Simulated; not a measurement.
# Sb2P2F10, r2SCAN: a self-consistent calculation at fixed positions

Program: an electronic-structure code (development build), plane waves with its own PAW datasets. The cell is a known structure type with other elements put in, then strained and with its atoms displaced. It was generated, and needn't be a real material.

## Input

Lengths are in Å, energies in eV and positions fractional. Keys for the starting density, mixing and convergence are left out.

```yaml
crystal:
  lattice:
    - [3.621873, 4.412181, -0.113122]
    - [3.660236, -4.444613, -0.093729]
    - [3.493344, 0.000603, -6.956526]
  atoms:
    - { symbol: Sb, position: [0.982535, 0.001289, 0.998197] }
    - { symbol: Sb, position: [0.003951, 0.004311, 0.491024] }
    - { symbol: P, position: [0.33057, 0.670103, 0.742005] }
    - { symbol: P, position: [0.651374, 0.317674, 0.247756] }
    - { symbol: F, position: [0.865157, 0.329027, 0.365223] }
    - { symbol: F, position: [0.676624, 0.115795, 0.121051] }
    - { symbol: F, position: [0.164407, 0.702317, 0.615989] }
    - { symbol: F, position: [0.309067, 0.866848, 0.875573] }
    - { symbol: F, position: [0.602236, 0.731817, 0.611744] }
    - { symbol: F, position: [0.276882, 0.373416, 0.889195] }
    - { symbol: F, position: [0.376996, 0.253302, 0.398343] }
    - { symbol: F, position: [0.7581, 0.61196, 0.105107] }
    - { symbol: F, position: [0.899232, 0.088242, 0.752083] }
    - { symbol: F, position: [0.079402, 0.927928, 0.256359] }
kpoints:
  mp_grid: { grid: [4, 4, 3], shift: [0.5, 0.0, 0.5] }
magnetization:
  spin_polarized: false
scf:
  occupations: { method: fermi_dirac }
  lower_state_search: "off"
hamiltonian:
  pseudopotentials: { kind: paw }
  xc: r2scan
basis:
  ecutwfc: 500
```

## Result

- Free energy: -22597.3877 eV per cell, -1614.0991 eV per atom (its zero depends on the PAW datasets)
- Energy extrapolated to zero smearing: -22597.2699 eV per cell
- Valence electrons: 110
- k-points at the start of the run: 24
- Spin: not polarised

Electrons near each atom are the smooth valence density's integral over a sphere (radii in Å: Sb 1.40, P 1.39, F 0.96). The spheres may overlap, only waves up to 11 Å⁻¹ are summed, and the values aren't ionic charges.

| Atom | Electrons |
|---|---|
| Sb 1 | 13.24 |
| Sb 2 | 13.35 |
| P 3 | 9.05 |
| P 4 | 8.14 |
| F 5 | 6.80 |
| F 6 | 6.84 |
| F 7 | 6.90 |
| F 8 | 6.80 |
| F 9 | 6.96 |
| F 10 | 6.85 |
| F 11 | 6.94 |
| F 12 | 6.90 |
| F 13 | 6.77 |
| F 14 | 6.81 |

Long-wave Fourier components of the smooth valence density, as its integral over the cell times exp(-iG·r), in electrons:

| h k l | d, Å | Re | Im |
|---|---|---|---|
| 0 0 1 | 6.854 | -0.10 | -0.54 |
| 0 1 1 | 5.228 | -13.5 | -1.14 |
| 0 1 0 | 5.220 | 26.4 | -0.75 |
| 1 0 1 | 5.201 | 14.5 | 0.75 |
| 1 0 0 | 5.171 | 23.3 | 0.10 |
| 1 -1 0 | 4.428 | 18.9 | 0.79 |
| 1 -1 1 | 3.728 | -19.4 | 0.17 |
| 1 -1 -1 | 3.711 | 19.6 | 0.77 |
| 1 1 1 | 3.642 | -1.49 | 5.22 |
| 0 1 2 | 3.557 | 31.1 | 2.15 |
| 1 0 2 | 3.555 | 29.7 | 1.93 |
| 0 1 -1 | 3.549 | 16.6 | -0.03 |
| 1 0 -1 | 3.527 | -16.0 | 5.45 |
| 0 0 2 | 3.427 | 9.07 | 1.72 |

This state isn't known to be the ground state.
